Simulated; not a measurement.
# O6HfNa2H6, a composed functional: a self-consistent calculation at fixed positions

Program: an electronic-structure code (development build), plane waves with its own PAW datasets. The cell matches entry 1522053 of the Crystallography Open Database, at 1.035 times its volume per atom.

## Input

Lengths are in Å, energies in eV and positions fractional. Keys for the starting density, mixing and convergence are left out.

```yaml
crystal:
  lattice:
    - [3.034798, 1.752142, 4.789124]
    - [-3.034798, 1.752142, 4.789124]
    - [0.0, -3.504283, 4.789124]
  atoms:
    - { symbol: O, position: [0.587, 0.866, 0.29] }
    - { symbol: O, position: [0.29, 0.587, 0.866] }
    - { symbol: O, position: [0.866, 0.29, 0.587] }
    - { symbol: O, position: [0.413, 0.134, 0.71] }
    - { symbol: O, position: [0.71, 0.413, 0.134] }
    - { symbol: O, position: [0.134, 0.71, 0.413] }
    - { symbol: Hf, position: [0.5, 0.5, 0.5] }
    - { symbol: Na, position: [0.8323, 0.8324, 0.8323] }
    - { symbol: Na, position: [0.1677, 0.1676, 0.1677] }
    - { symbol: H, position: [0.64, 0.94, 0.37] }
    - { symbol: H, position: [0.37, 0.64, 0.94] }
    - { symbol: H, position: [0.94, 0.37, 0.64] }
    - { symbol: H, position: [0.36, 0.06, 0.63] }
    - { symbol: H, position: [0.63, 0.36, 0.06] }
    - { symbol: H, position: [0.06, 0.63, 0.36] }
kpoints:
  mp_grid: { grid: [4, 4, 4], shift: [0.0, 0.0, 0.0] }
magnetization:
  spin_polarized: false
scf:
  occupations: { method: fermi_dirac, width: 0.0397 }
  lower_state_search: "off"
hamiltonian:
  pseudopotentials: { kind: paw }
  xc: { exchange: r2scan, correlation: pbesol }
basis:
  ecutwfc: 500
```

## Result

- Free energy: -22253.0278 eV per cell, -1483.5352 eV per atom (its zero depends on the PAW datasets)
- Energy extrapolated to zero smearing: -22253.0278 eV per cell
- Valence electrons: 86
- k-points at the start of the run: 36
- Spin: not polarised

Electrons near each atom are the smooth valence density's integral over a sphere (radii in Å: O 0.95, Hf 1.40, Na 1.40, H 0.66). The spheres may overlap, only waves up to 11 Å⁻¹ are summed, and the values aren't ionic charges.

| Atom | Electrons |
|---|---|
| O 1 | 5.89 |
| O 2 | 5.89 |
| O 3 | 5.89 |
| O 4 | 5.89 |
| O 5 | 5.89 |
| O 6 | 5.89 |
| Hf 7 | 24.19 |
| Na 8 | 8.31 |
| Na 9 | 8.31 |
| H 10 | 0.98 |
| H 11 | 0.98 |
| H 12 | 0.98 |
| H 13 | 0.98 |
| H 14 | 0.98 |
| H 15 | 0.98 |

Long-wave Fourier components of the smooth valence density, as its integral over the cell times exp(-iG·r), in electrons:

| h k l | d, Å | Re | Im |
|---|---|---|---|
| 0 0 1 | 4.936 | -19.3 | 0.00 |
| 0 1 0 | 4.936 | -19.3 | 0.00 |
| 1 0 0 | 4.936 | -19.3 | 0.00 |
| 1 1 1 | 4.789 | -34.4 | 0.00 |
| 1 1 0 | 4.242 | 16.0 | 0.00 |
| 0 1 1 | 4.242 | 16.0 | 0.00 |
| 1 0 1 | 4.242 | 16.0 | 0.00 |
| 0 1 -1 | 3.035 | 17.0 | 0.00 |
| 1 0 -1 | 3.035 | 17.0 | 0.00 |
| 1 -1 0 | 3.035 | 17.0 | 0.00 |
| 1 2 1 | 2.966 | 7.73 | 0.00 |
| 2 1 1 | 2.966 | 7.74 | 0.00 |
| 1 1 2 | 2.966 | 7.74 | 0.00 |
| 1 1 -1 | 2.585 | -3.85 | 0.00 |

This state isn't known to be the ground state.
